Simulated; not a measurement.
# Ca2Mo2O8, r2SCAN: a self-consistent calculation at fixed positions

Program: an electronic-structure code (development build), plane waves with its own PAW datasets. The cell is strained, with displaced atoms. It was generated, and needn't be a real material.

## Input

Lengths are in Å, energies in eV and positions fractional. Keys for the starting density, mixing and convergence are left out.

```yaml
crystal:
  lattice:
    - [-2.40999413, 5.47910339, 2.60502772]
    - [2.30414906, -5.46524232, 2.55022892]
    - [2.70750433, 5.60432888, -2.57083533]
  atoms:
    - { symbol: Ca, position: [0.60570925, 0.24948643, 0.86389507] }
    - { symbol: Ca, position: [0.38524046, 0.75156806, 0.13912841] }
    - { symbol: Mo, position: [0.11552306, 0.25194856, 0.37803598] }
    - { symbol: Mo, position: [0.86673229, 0.73541276, 0.63020383] }
    - { symbol: O, position: [0.17989955, 0.13123236, 0.88197939] }
    - { symbol: O, position: [0.74876692, 0.37371869, 0.54933119] }
    - { symbol: O, position: [0.81865506, 0.88702762, 0.13807111] }
    - { symbol: O, position: [0.23171913, 0.62647884, 0.46342514] }
    - { symbol: O, position: [0.05515433, 0.33043655, 0.72436412] }
    - { symbol: O, position: [0.38818559, 0.18616377, 0.22893303] }
    - { symbol: O, position: [0.9726462, 0.68786969, 0.28727853] }
    - { symbol: O, position: [0.60418636, 0.82794833, 0.7731105] }
kpoints:
  mp_grid: { grid: [4, 5, 4], shift: [0.0, 0.0, 0.0] }
magnetization:
  spin_polarized: false
scf:
  occupations: { method: fermi_dirac, width: 0.0853 }
  lower_state_search: "off"
hamiltonian:
  pseudopotentials: { kind: paw }
  xc: r2scan
basis:
  ecutwfc: 500
```

## Result

- Free energy: -18134.9451 eV per cell, -1511.2454 eV per atom (its zero depends on the PAW datasets)
- Energy extrapolated to zero smearing: -18134.9451 eV per cell
- Valence electrons: 96
- k-points at the start of the run: 42
- Spin: not polarised

Electrons near each atom are the smooth valence density's integral over a sphere (radii in Å: Ca 1.40, Mo 1.40, O 0.95). The spheres may overlap, only waves up to 11 Å⁻¹ are summed, and the values aren't ionic charges.

| Atom | Electrons |
|---|---|
| Ca 1 | 8.56 |
| Ca 2 | 8.60 |
| Mo 3 | 14.86 |
| Mo 4 | 14.71 |
| O 5 | 5.88 |
| O 6 | 6.16 |
| O 7 | 5.98 |
| O 8 | 6.03 |
| O 9 | 5.69 |
| O 10 | 5.75 |
| O 11 | 5.67 |
| O 12 | 5.73 |

Long-wave Fourier components of the smooth valence density, as its integral over the cell times exp(-iG·r), in electrons:

| h k l | d, Å | Re | Im |
|---|---|---|---|
| 1 -1 1 | 5.535 | 3.11 | 0.30 |
| 1 0 0 | 4.685 | 10.4 | -0.66 |
| 0 1 -1 | 4.661 | 11.0 | 0.86 |
| 0 0 1 | 4.657 | -8.24 | 0.29 |
| 1 -1 0 | 4.470 | 6.49 | 0.30 |
| 1 0 -1 | 3.636 | -0.90 | 0.37 |
| 0 1 0 | 3.547 | -0.63 | -0.38 |
| 0 1 -2 | 3.089 | -30.1 | -2.05 |
| 1 -1 2 | 3.051 | -7.07 | -0.26 |
| 1 0 1 | 3.047 | -26.8 | -1.39 |
| 2 -1 1 | 3.010 | -5.18 | 1.30 |
| 2 -1 0 | 2.991 | 25.5 | 1.74 |
| 1 -2 2 | 2.991 | -4.14 | -0.43 |
| 1 -2 1 | 2.929 | 26.2 | -0.57 |

This state isn't known to be the ground state.
